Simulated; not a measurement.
# S, PBE: a self-consistent calculation at fixed positions

Program: an electronic-structure code (development build), plane waves with its own PAW datasets. The system is an isolated atom, molecule or cluster in a periodic box.

## Input

Lengths are in Å, energies in eV and positions fractional. Keys for the starting density, mixing and convergence are left out.

```yaml
crystal:
  lattice:
    - [11.247454, 0.0, 0.0]
    - [0.0, 10.125631, 0.0]
    - [0.0, 0.0, 11.2637]
  atoms:
    - { symbol: S, position: [0.678406, 0.885238, 0.154178] }
kpoints:
  mp_grid: { grid: [1, 1, 1], shift: [0.0, 0.0, 0.0] }
magnetization:
  spin_polarized: false
scf:
  occupations: { method: fermi_dirac }
  lower_state_search: "off"
hamiltonian:
  pseudopotentials: { kind: paw }
  xc: pbe
basis:
  ecutwfc: 420
```

## Result

- Free energy: -898.3510 eV per cell, -898.3510 eV per atom (its zero depends on the PAW datasets)
- Energy extrapolated to zero smearing: -898.1600 eV per cell
- Valence electrons: 6
- k-points at the start of the run: 1
- Spin: not polarised

Electrons near each atom are the smooth valence density's integral over a sphere (radii in Å: S 1.32). The spheres may overlap, only waves up to 11 Å⁻¹ are summed, and the values aren't ionic charges.

| Atom | Electrons |
|---|---|
| S 1 | 4.69 |

Long-wave Fourier components of the smooth valence density, as its integral over the cell times exp(-iG·r), in electrons:

| h k l | d, Å | Re | Im |
|---|---|---|---|
| 0 0 1 | 11.264 | 3.18 | -4.63 |
| 1 0 0 | 11.248 | -2.44 | 5.06 |
| 0 1 0 | 10.126 | 4.15 | 3.65 |
| 1 0 1 | 7.959 | 2.61 | 4.57 |
| 1 0 -1 | 7.959 | -5.20 | 0.80 |
| 0 1 1 | 7.530 | 5.02 | -1.27 |
| 0 1 -1 | 7.530 | -0.61 | 5.15 |
| 1 1 0 | 7.525 | -4.77 | 2.02 |
| 1 -1 0 | 7.525 | 1.39 | 4.99 |
| 1 1 1 | 6.257 | -0.98 | 4.76 |
| 1 1 -1 | 6.257 | -4.09 | -2.62 |
| 1 -1 1 | 6.257 | 4.59 | 1.58 |
| 1 -1 -1 | 6.257 | -3.12 | 3.72 |
| 0 0 2 | 5.632 | -1.66 | -4.32 |

This state isn't known to be the ground state.
